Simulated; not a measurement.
# ReO6YSr2, PBE: a self-consistent calculation at fixed positions

Program: an electronic-structure code (development build), plane waves with its own PAW datasets. The cell matches entry 1534232 of the Crystallography Open Database, at 1.016 times its volume per atom.

## Input

Lengths are in Å, energies in eV and positions fractional. Keys for the starting density, mixing and convergence are left out.

```yaml
crystal:
  lattice:
    - [0.0, 4.119673, 4.119673]
    - [4.119673, 0.0, 4.119673]
    - [4.119673, 4.119673, 0.0]
  atoms:
    - { symbol: Re, position: [0.0, 0.0, 0.0] }
    - { symbol: O, position: [0.75, 0.25, 0.25] }
    - { symbol: O, position: [0.25, 0.75, 0.25] }
    - { symbol: O, position: [0.25, 0.75, 0.75] }
    - { symbol: O, position: [0.75, 0.25, 0.75] }
    - { symbol: O, position: [0.25, 0.25, 0.75] }
    - { symbol: O, position: [0.75, 0.75, 0.25] }
    - { symbol: "Y", position: [0.5, 0.5, 0.5] }
    - { symbol: Sr, position: [0.25, 0.25, 0.25] }
    - { symbol: Sr, position: [0.75, 0.75, 0.75] }
kpoints:
  mp_grid: { grid: [4, 4, 4], shift: [0.0, 0.0, 0.0] }
magnetization:
  spin_polarized: false
scf:
  occupations: { method: fermi_dirac }
  lower_state_search: "off"
hamiltonian:
  pseudopotentials: { kind: paw }
  xc: pbe
basis:
  ecutwfc: 420
```

## Result

- Free energy: -25219.2730 eV per cell, -2521.9273 eV per atom (its zero depends on the PAW datasets)
- Energy extrapolated to zero smearing: -25219.1833 eV per cell
- Valence electrons: 82
- k-points at the start of the run: 8
- Spin: not polarised

Electrons near each atom are the smooth valence density's integral over a sphere (radii in Å: Re 1.40, O 0.95, Y 1.40, Sr 1.40). The spheres may overlap, only waves up to 11 Å⁻¹ are summed, and the values aren't ionic charges.

| Atom | Electrons |
|---|---|
| Re 1 | 13.77 |
| O 2 | 5.70 |
| O 3 | 5.70 |
| O 4 | 5.70 |
| O 5 | 5.70 |
| O 6 | 5.70 |
| O 7 | 5.70 |
| Y 8 | 9.91 |
| Sr 9 | 7.96 |
| Sr 10 | 7.96 |

Long-wave Fourier components of the smooth valence density, as its integral over the cell times exp(-iG·r), in electrons:

| h k l | d, Å | Re | Im |
|---|---|---|---|
| 0 0 1 | 4.757 | 3.41 | 0.00 |
| 0 1 0 | 4.757 | 3.41 | 0.00 |
| 1 0 0 | 4.757 | 3.41 | 0.00 |
| 1 1 1 | 4.757 | 3.41 | 0.00 |
| 0 1 1 | 4.120 | 15.6 | 0.00 |
| 1 0 1 | 4.120 | 15.6 | 0.00 |
| 1 1 0 | 4.120 | 15.6 | 0.00 |
| 0 1 -1 | 2.913 | 13.0 | 0.00 |
| 1 0 -1 | 2.913 | 13.0 | 0.00 |
| 1 1 2 | 2.913 | 13.0 | 0.00 |
| 1 2 1 | 2.913 | 13.0 | 0.00 |
| 1 -1 0 | 2.913 | 13.0 | 0.00 |
| 2 1 1 | 2.913 | 13.0 | 0.00 |
| 0 1 2 | 2.484 | 2.22 | 0.00 |

This state isn't known to be the ground state.
